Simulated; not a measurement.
# Ru4Th2, a composed functional: a self-consistent calculation at fixed positions

Program: an electronic-structure code (development build), plane waves with its own PAW datasets. The cell is a known structure type with other elements put in, at an estimated volume. It was generated, and needn't be a real material.

## Input

Lengths are in Å, energies in eV and positions fractional. Keys for the starting density, mixing and convergence are left out.

```yaml
crystal:
  lattice:
    - [0.0, 3.771952, 3.771952]
    - [3.771952, 0.0, 3.771952]
    - [3.771952, 3.771952, 0.0]
  atoms:
    - { symbol: Ru, position: [0.625, 0.625, 0.625], spin: -2.0 }
    - { symbol: Ru, position: [0.125, 0.625, 0.625], spin: 2.0 }
    - { symbol: Ru, position: [0.625, 0.625, 0.125], spin: -2.0 }
    - { symbol: Ru, position: [0.625, 0.125, 0.625], spin: -2.0 }
    - { symbol: Th, position: [0.0, 0.0, 0.0] }
    - { symbol: Th, position: [0.25, 0.25, 0.25] }
kpoints:
  mp_grid: { grid: [4, 4, 4], shift: [0, 0, 0] }
magnetization:
  spin_polarized: true
scf:
  occupations: { method: cold, width: 0.0122 }
hamiltonian:
  pseudopotentials: { kind: paw }
  xc:
    exchange: hjs_pbesol
    correlation: pbesol
    exx: { coeff: 0.202, omega: 0.232 }
basis:
  ecutwfc: 420
```

## Result

- Free energy: -49517.0094 eV per cell, -8252.8349 eV per atom (its zero depends on the PAW datasets)
- Energy extrapolated to zero smearing: -49517.0094 eV per cell
- Valence electrons: 88
- k-points at the start of the run: 13
- Spin: collinear
- Total spin moment of the cell: about -0.6 μB

Electrons near each atom are the smooth valence density's integral over a sphere (radii in Å: Ru 1.40, Th 1.40). The spheres may overlap, only waves up to 11 Å⁻¹ are summed, and the values aren't ionic charges. The spin moments are the program's own, from other spheres that don't overlap.

| Atom | Electrons | Spin moment, μB |
|---|---|---|
| Ru 1 | 15.41 | -0.27 |
| Ru 2 | 15.40 | 0.08 |
| Ru 3 | 15.41 | -0.27 |
| Ru 4 | 15.41 | -0.27 |
| Th 5 | 8.71 | 0.03 |
| Th 6 | 8.71 | 0.03 |

Long-wave Fourier components of the smooth valence density, as its integral over the cell times exp(-iG·r), in electrons:

| h k l | d, Å | Re | Im |
|---|---|---|---|
| 0 0 1 | 4.356 | -10.9 | 10.9 |
| 0 1 0 | 4.356 | -10.9 | 10.9 |
| 1 0 0 | 4.356 | -10.9 | 10.9 |
| 1 1 1 | 4.356 | -10.9 | -10.9 |
| 0 1 -1 | 2.667 | 5.62 | 0.00 |
| 1 0 -1 | 2.667 | 5.63 | 0.00 |
| 1 1 2 | 2.667 | 5.62 | 0.00 |
| 1 2 1 | 2.667 | 5.62 | 0.00 |
| 1 -1 0 | 2.667 | 5.63 | 0.00 |
| 2 1 1 | 2.667 | 5.63 | 0.00 |
| 0 1 2 | 2.275 | 11.7 | 11.7 |
| 0 2 1 | 2.275 | 11.7 | 11.7 |
| 1 0 2 | 2.275 | 11.7 | 11.7 |
| 1 1 -1 | 2.275 | 11.7 | -11.7 |

This state isn't known to be the ground state.
